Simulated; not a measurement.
# H4Y4C2Au4Er2Si4, PBE: a self-consistent calculation at fixed positions

Program: an electronic-structure code (development build), plane waves with its own PAW datasets. The cell is a stack of two films. It was generated, and needn't be a real material.

## Input

Lengths are in Å, energies in eV and positions fractional. Keys for the starting density, mixing and convergence are left out.

```yaml
crystal:
  lattice:
    - [4.047519, 0.206894, -0.082274]
    - [2.414761, 7.716738, 0.159593]
    - [-0.242577, 0.313161, 11.034307]
  atoms:
    - { symbol: H, position: [0.796813, 0.182063, 0.036916] }
    - { symbol: H, position: [0.184822, 0.399512, 0.240377] }
    - { symbol: H, position: [0.169079, 0.42573, 0.059992] }
    - { symbol: H, position: [0.554195, 0.643129, 0.264992] }
    - { symbol: "Y", position: [0.034357, 0.700777, 0.165129] }
    - { symbol: "Y", position: [0.424343, 0.919339, 0.363738] }
    - { symbol: "Y", position: [0.324793, 0.127093, 0.140486] }
    - { symbol: "Y", position: [0.711239, 0.342025, 0.341721] }
    - { symbol: C, position: [0.491973, 0.80285, 0.04936] }
    - { symbol: C, position: [0.871622, 0.020399, 0.252469] }
    - { symbol: Au, position: [0.807801, 0.740189, 0.623337] }
    - { symbol: Au, position: [0.600331, 0.146165, 0.88904] }
    - { symbol: Au, position: [0.414947, 0.539823, 0.483571] }
    - { symbol: Au, position: [0.208354, 0.945753, 0.754551] }
    - { symbol: Er, position: [0.616555, 0.136513, 0.554325] }
    - { symbol: Er, position: [0.403776, 0.544626, 0.818975] }
    - { symbol: Si, position: [0.972585, 0.428388, 0.599548] }
    - { symbol: Si, position: [0.766105, 0.831945, 0.862499] }
    - { symbol: Si, position: [0.252549, 0.853248, 0.510836] }
    - { symbol: Si, position: [0.050533, 0.264507, 0.77618] }
kpoints:
  mp_grid: { grid: [5, 3, 2], shift: [0.0, 0.0, 0.5] }
magnetization:
  spin_polarized: false
scf:
  occupations: { method: fermi_dirac }
  lower_state_search: "off"
hamiltonian:
  pseudopotentials: { kind: paw }
  xc: pbe
basis:
  ecutwfc: 420
```

## Result

- Free energy: -95267.6207 eV per cell, -4763.3810 eV per atom (its zero depends on the PAW datasets)
- Energy extrapolated to zero smearing: -95267.0088 eV per cell
- Valence electrons: 192
- k-points at the start of the run: 15
- Spin: not polarised

Electrons near each atom are the smooth valence density's integral over a sphere (radii in Å: H 0.66, Y 1.40, C 1.06, Au 1.40, Er 1.40, Si 1.40). The spheres may overlap, only waves up to 11 Å⁻¹ are summed, and the values aren't ionic charges.

| Atom | Electrons |
|---|---|
| H 1 | 0.64 |
| H 2 | 0.65 |
| H 3 | 0.59 |
| H 4 | 0.64 |
| Y 5 | 8.86 |
| Y 6 | 9.69 |
| Y 7 | 8.96 |
| Y 8 | 9.18 |
| C 9 | 3.36 |
| C 10 | 3.60 |
| Au 11 | 18.14 |
| Au 12 | 18.07 |
| Au 13 | 18.26 |
| Au 14 | 18.09 |
| Er 15 | 20.12 |
| Er 16 | 19.98 |
| Si 17 | 3.72 |
| Si 18 | 3.46 |
| Si 19 | 4.58 |
| Si 20 | 3.69 |

Long-wave Fourier components of the smooth valence density, as its integral over the cell times exp(-iG·r), in electrons:

| h k l | d, Å | Re | Im |
|---|---|---|---|
| 0 0 1 | 11.014 | -26.5 | 35.1 |
| 0 1 0 | 7.574 | 13.3 | 5.60 |
| 0 1 1 | 6.417 | 0.42 | -3.57 |
| 0 1 -1 | 6.078 | 14.1 | -9.78 |
| 0 0 2 | 5.507 | -5.32 | 4.70 |
| 0 1 2 | 4.582 | 9.11 | -22.4 |
| 0 1 -2 | 4.336 | -22.1 | -1.79 |
| 1 1 0 | 3.998 | 18.4 | 25.9 |
| 1 0 0 | 3.796 | -41.6 | -0.54 |
| 1 1 -1 | 3.796 | 4.83 | -12.7 |
| 0 2 0 | 3.787 | 11.1 | -30.6 |
| 1 1 1 | 3.721 | -14.5 | 7.51 |
| 0 0 3 | 3.671 | -36.5 | 7.77 |
| 1 0 -1 | 3.655 | 7.46 | -3.26 |

This state isn't known to be the ground state.
